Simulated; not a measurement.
# PdCl6Rb2, r2SCAN: a self-consistent calculation at fixed positions

Program: an electronic-structure code (development build), plane waves with its own PAW datasets. The cell is a known structure type with other elements put in, at an estimated volume. It was generated, and needn't be a real material.

## Input

Lengths are in Å, energies in eV and positions fractional. Keys for the starting density, mixing and convergence are left out.

```yaml
crystal:
  lattice:
    - [7.414356, 0.0, 0.0]
    - [-3.707178, 6.421023, 0.0]
    - [0.0, 0.0, 5.87968]
  atoms:
    - { symbol: Pd, position: [0.0, 0.0, 0.0] }
    - { symbol: Cl, position: [0.178, 0.822, 0.256] }
    - { symbol: Cl, position: [0.178, 0.356, 0.256] }
    - { symbol: Cl, position: [0.644, 0.822, 0.256] }
    - { symbol: Cl, position: [0.822, 0.178, 0.744] }
    - { symbol: Cl, position: [0.356, 0.178, 0.744] }
    - { symbol: Cl, position: [0.822, 0.644, 0.744] }
    - { symbol: Rb, position: [0.3333, 0.6667, 0.75] }
    - { symbol: Rb, position: [0.6667, 0.3333, 0.25] }
kpoints:
  mp_grid: { grid: [3, 3, 3], shift: [0.0, 0.0, 0.5] }
magnetization:
  spin_polarized: false
scf:
  occupations: { method: fermi_dirac, width: 0.0151 }
  lower_state_search: "off"
hamiltonian:
  pseudopotentials: { kind: paw }
  xc: r2scan
basis:
  ecutwfc: 500
```

## Result

- Free energy: -20052.0691 eV per cell, -2228.0077 eV per atom (its zero depends on the PAW datasets)
- Energy extrapolated to zero smearing: -20052.0691 eV per cell
- Valence electrons: 78
- k-points at the start of the run: 10
- Spin: not polarised

Electrons near each atom are the smooth valence density's integral over a sphere (radii in Å: Pd 1.40, Cl 1.28, Rb 1.40). The spheres may overlap, only waves up to 11 Å⁻¹ are summed, and the values aren't ionic charges.

| Atom | Electrons |
|---|---|
| Pd 1 | 16.59 |
| Cl 2 | 6.06 |
| Cl 3 | 6.06 |
| Cl 4 | 6.06 |
| Cl 5 | 6.06 |
| Cl 6 | 6.06 |
| Cl 7 | 6.06 |
| Rb 8 | 7.43 |
| Rb 9 | 7.43 |

Long-wave Fourier components of the smooth valence density, as the integral over the cell of the density times exp(-iG·r), in electrons:

| h k l | d, Å | Re | Im |
|---|---|---|---|
| 0 1 0 | 6.421 | 11.9 | 0.00 |
| 1 0 0 | 6.421 | 11.9 | 0.00 |
| 1 -1 0 | 6.421 | 11.9 | 0.00 |
| 0 0 1 | 5.880 | 14.4 | 0.00 |
| 0 1 1 | 4.336 | 13.9 | 0.00 |
| 0 1 -1 | 4.336 | 13.9 | 0.00 |
| 1 0 1 | 4.336 | 13.9 | 0.00 |
| 1 0 -1 | 4.336 | 13.9 | 0.00 |
| 1 -1 1 | 4.336 | 13.9 | 0.00 |
| 1 -1 -1 | 4.336 | 13.9 | 0.00 |
| 1 1 0 | 3.707 | 14.9 | 0.00 |
| 2 -1 0 | 3.707 | 14.9 | 0.00 |
| 1 -2 0 | 3.707 | 14.9 | 0.00 |
| 0 2 0 | 3.211 | -3.65 | 0.00 |

This state isn't known to be the ground state.
